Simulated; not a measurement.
# Cu3HgSe4CdN2Cl2, r2SCAN: a self-consistent calculation at fixed positions

Program: an electronic-structure code (development build), plane waves with its own PAW datasets. The cell is a stack of two films. It was generated, and needn't be a real material.

## Input

Lengths are in Å, energies in eV and positions fractional. Keys for the starting density, mixing and convergence are left out.

```yaml
crystal:
  lattice:
    - [5.714903, 0.020057, -0.042593]
    - [-0.059151, -5.81553, 0.024339]
    - [-0.074471, -0.042048, 10.008965]
  atoms:
    - { symbol: Cu, position: [0.509717, 0.875849, 0.212996] }
    - { symbol: Hg, position: [0.011598, 0.336027, 0.198546] }
    - { symbol: Se, position: [0.739947, 0.052386, 0.347227] }
    - { symbol: Se, position: [0.683174, 0.60489, 0.112583] }
    - { symbol: Se, position: [0.235942, 0.639409, 0.331455] }
    - { symbol: Se, position: [0.199842, 0.100921, 0.044166] }
    - { symbol: Cu, position: [0.476359, 0.355811, 0.479602] }
    - { symbol: Cu, position: [0.973858, 0.845772, 0.487325] }
    - { symbol: Cd, position: [0.261354, 0.999524, 0.682798] }
    - { symbol: "N", position: [0.013768, 0.181007, 0.686485] }
    - { symbol: "N", position: [0.554309, 0.748327, 0.663607] }
    - { symbol: Cl, position: [0.484847, 0.188936, 0.877379] }
    - { symbol: Cl, position: [0.015008, 0.748199, 0.884587] }
kpoints:
  mp_grid: { grid: [3, 3, 2], shift: [0.5, 0.0, 0.5] }
magnetization:
  spin_polarized: false
scf:
  occupations: { method: methfessel_paxton, width: 0.0105 }
  lower_state_search: "off"
hamiltonian:
  pseudopotentials: { kind: paw }
  xc: r2scan
basis:
  ecutwfc: 500
```

## Result

- Free energy: -66824.2212 eV per cell, -5140.3247 eV per atom (its zero depends on the PAW datasets)
- Energy extrapolated to zero smearing: -66824.2211 eV per cell
- Valence electrons: 185
- k-points at the start of the run: 9
- Spin: not polarised

Electrons near each atom are the smooth valence density's integral over a sphere (radii in Å: Cu 1.40, Hg 1.40, Se 1.40, Cd 1.40, N 1.02, Cl 1.28). The spheres may overlap, only waves up to 11 Å⁻¹ are summed, and the values aren't ionic charges.

| Atom | Electrons |
|---|---|
| Cu 1 | 18.98 |
| Hg 2 | 18.78 |
| Se 3 | 15.22 |
| Se 4 | 14.99 |
| Se 5 | 15.04 |
| Se 6 | 14.91 |
| Cu 7 | 17.94 |
| Cu 8 | 18.28 |
| Cd 9 | 19.30 |
| N 10 | 4.54 |
| N 11 | 4.21 |
| Cl 12 | 6.12 |
| Cl 13 | 6.04 |

Long-wave Fourier components of the smooth valence density, as its integral over the cell times exp(-iG·r), in electrons:

| h k l | d, Å | Re | Im |
|---|---|---|---|
| 0 0 1 | 10.008 | -18.8 | -44.8 |
| 0 1 0 | 5.815 | 28.6 | 5.71 |
| 1 0 0 | 5.714 | -2.19 | -17.7 |
| 0 1 1 | 5.046 | -0.13 | 9.73 |
| 0 1 -1 | 5.010 | -12.3 | -23.0 |
| 0 0 2 | 5.004 | -8.91 | -15.4 |
| 1 0 -1 | 4.994 | -16.6 | -2.09 |
| 1 0 1 | 4.931 | 20.8 | 4.22 |
| 1 -1 0 | 4.104 | 11.9 | -9.08 |
| 1 1 0 | 4.048 | -3.42 | -11.7 |
| 1 -1 -1 | 3.819 | -48.7 | -13.4 |
| 0 1 2 | 3.809 | -10.4 | -10.5 |
| 1 0 -2 | 3.792 | 10.8 | 2.64 |
| 0 1 -2 | 3.778 | -7.07 | -2.74 |

This state isn't known to be the ground state.
